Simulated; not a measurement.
# Co2VGa, BLYP with spin-orbit coupling: a self-consistent calculation at fixed positions

Program: an electronic-structure code (development build), plane waves with its own PAW datasets. The cell is strained, with displaced atoms. It was generated, and needn't be a real material.

## Input

Lengths are in Å, energies in eV and positions fractional. Keys for the starting density, mixing and convergence are left out.

```yaml
crystal:
  lattice:
    - [0.086317, 2.930927, 2.959008]
    - [3.034818, -0.035263, 3.080588]
    - [2.909357, 2.927046, 0.090198]
  atoms:
    - { symbol: Co, position: [0.259199, 0.257809, 0.245581] }
    - { symbol: Co, position: [0.700721, 0.763088, 0.799148] }
    - { symbol: V, position: [0.458748, 0.566479, 0.461762] }
    - { symbol: Ga, position: [0.951966, 0.01359, 0.987748] }
kpoints:
  mp_grid: { grid: [5, 5, 5], shift: [0.0, 0.5, 0.5] }
magnetization:
  noncollinear: true
  spin_orbit: true
scf:
  occupations: { method: fermi_dirac }
hamiltonian:
  pseudopotentials: { kind: paw_fr }
  xc: blyp
basis:
  ecutwfc: 420
```

## Result

- Free energy: -16981.3443 eV per cell, -4245.3361 eV per atom (its zero depends on the PAW datasets)
- Energy extrapolated to zero smearing: -16981.2520 eV per cell
- Valence electrons: 60
- k-points at the start of the run: 63
- Spin: spinor wavefunctions, with every site's spin moment under 0.01 μB

Electrons near each atom are the smooth valence density's integral over a sphere (radii in Å: Co 1.39, V 1.40, Ga 1.40). The spheres may overlap, only waves up to 11 Å⁻¹ are summed, and the values aren't ionic charges.

| Atom | Electrons |
|---|---|
| Co 1 | 16.92 |
| Co 2 | 16.99 |
| V 3 | 12.39 |
| Ga 4 | 12.49 |

Long-wave Fourier components of the smooth valence density, as the integral over the cell of the density times exp(-iG·r), in electrons:

| h k l | d, Å | Re | Im |
|---|---|---|---|
| 0 1 0 | 3.514 | 1.84 | 2.90 |
| 1 1 1 | 3.458 | 0.20 | 2.09 |
| 1 0 0 | 3.326 | -4.33 | -0.06 |
| 0 0 1 | 3.320 | 5.34 | -2.04 |
| 1 1 0 | 2.969 | -7.76 | -0.87 |
| 1 0 1 | 2.946 | -9.48 | 7.74 |
| 0 1 1 | 2.923 | -6.99 | 3.52 |
| 1 2 1 | 2.162 | 33.3 | -3.50 |
| 0 1 -1 | 2.102 | 31.5 | -3.33 |
| 1 -1 0 | 2.088 | 30.4 | 10.1 |
| 2 1 1 | 2.081 | 30.9 | 6.86 |
| 1 1 2 | 2.062 | 31.0 | 0.17 |
| 1 0 -1 | 2.012 | 29.9 | 6.42 |
| 1 2 0 | 1.830 | 4.82 | 3.61 |

A later search on this cell and these settings reached a state 18 meV per atom lower, so the state above isn't the ground state.
